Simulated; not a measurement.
# Rb3Cl6Sc, r2SCAN: a self-consistent calculation at fixed positions

Program: an electronic-structure code (development build), plane waves with its own PAW datasets. The cell is a slab in vacuum. It was generated, and needn't be a real material.

## Input

Lengths are in Å, energies in eV and positions fractional. Keys for the starting density, mixing and convergence are left out.

```yaml
crystal:
  lattice:
    - [7.356976, 0.0, 0.0]
    - [3.770094, -6.351228, 0.0]
    - [0.0, 0.0, 14.390439]
  atoms:
    - { symbol: Rb, position: [0.465483, 0.572602, 0.368194] }
    - { symbol: Rb, position: [0.817878, 0.898869, 0.163136] }
    - { symbol: Rb, position: [0.518864, 0.547826, 0.053845] }
    - { symbol: Cl, position: [0.335075, 0.89817, 0.152157] }
    - { symbol: Cl, position: [0.042636, 0.03505, 0.355461] }
    - { symbol: Cl, position: [0.058576, 0.50391, 0.350831] }
    - { symbol: Cl, position: [0.32358, 0.355588, 0.161104] }
    - { symbol: Cl, position: [0.882424, 0.37059, 0.165933] }
    - { symbol: Cl, position: [0.47565, 0.038256, 0.369036] }
    - { symbol: Sc, position: [0.197561, 0.179413, 0.284015] }
kpoints:
  mp_grid: { grid: [3, 3, 1], shift: [0.0, 0.5, 0.0] }
magnetization:
  spin_polarized: false
scf:
  occupations: { method: cold, width: 0.1221 }
  lower_state_search: "off"
hamiltonian:
  pseudopotentials: { kind: paw }
  xc: r2scan
basis:
  ecutwfc: 500
```

## Result

- Free energy: -18496.3040 eV per cell, -1849.6304 eV per atom (its zero depends on the PAW datasets)
- Energy extrapolated to zero smearing: -18496.3040 eV per cell
- Valence electrons: 80
- k-points at the start of the run: 5
- Spin: not polarised

Electrons near each atom are the smooth valence density's integral over a sphere (radii in Å: Rb 1.40, Cl 1.28, Sc 1.40). The spheres may overlap, only waves up to 11 Å⁻¹ are summed, and the values aren't ionic charges.

| Atom | Electrons |
|---|---|
| Rb 1 | 7.44 |
| Rb 2 | 7.43 |
| Rb 3 | 7.56 |
| Cl 4 | 6.30 |
| Cl 5 | 6.35 |
| Cl 6 | 6.31 |
| Cl 7 | 6.27 |
| Cl 8 | 6.27 |
| Cl 9 | 6.36 |
| Sc 10 | 10.11 |

Long-wave Fourier components of the smooth valence density, as its integral over the cell times exp(-iG·r), in electrons:

| h k l | d, Å | Re | Im |
|---|---|---|---|
| 0 0 1 | 14.390 | 2.52 | -60.3 |
| 0 0 2 | 7.195 | -19.0 | 1.08 |
| 1 1 0 | 6.406 | -3.18 | -10.9 |
| 0 1 0 | 6.351 | -0.92 | -7.24 |
| 1 0 0 | 6.326 | -3.85 | -14.4 |
| 1 1 1 | 5.852 | -2.80 | 6.43 |
| 1 1 -1 | 5.852 | 13.1 | -7.24 |
| 0 1 1 | 5.811 | -13.6 | -0.22 |
| 0 1 -1 | 5.811 | 2.94 | 5.57 |
| 1 0 1 | 5.791 | -17.6 | 4.12 |
| 1 0 -1 | 5.791 | 7.68 | 7.58 |
| 0 0 3 | 4.797 | 5.13 | -12.7 |
| 1 1 2 | 4.785 | 13.8 | 0.02 |
| 1 1 -2 | 4.785 | 9.26 | 5.65 |

This state isn't known to be the ground state.
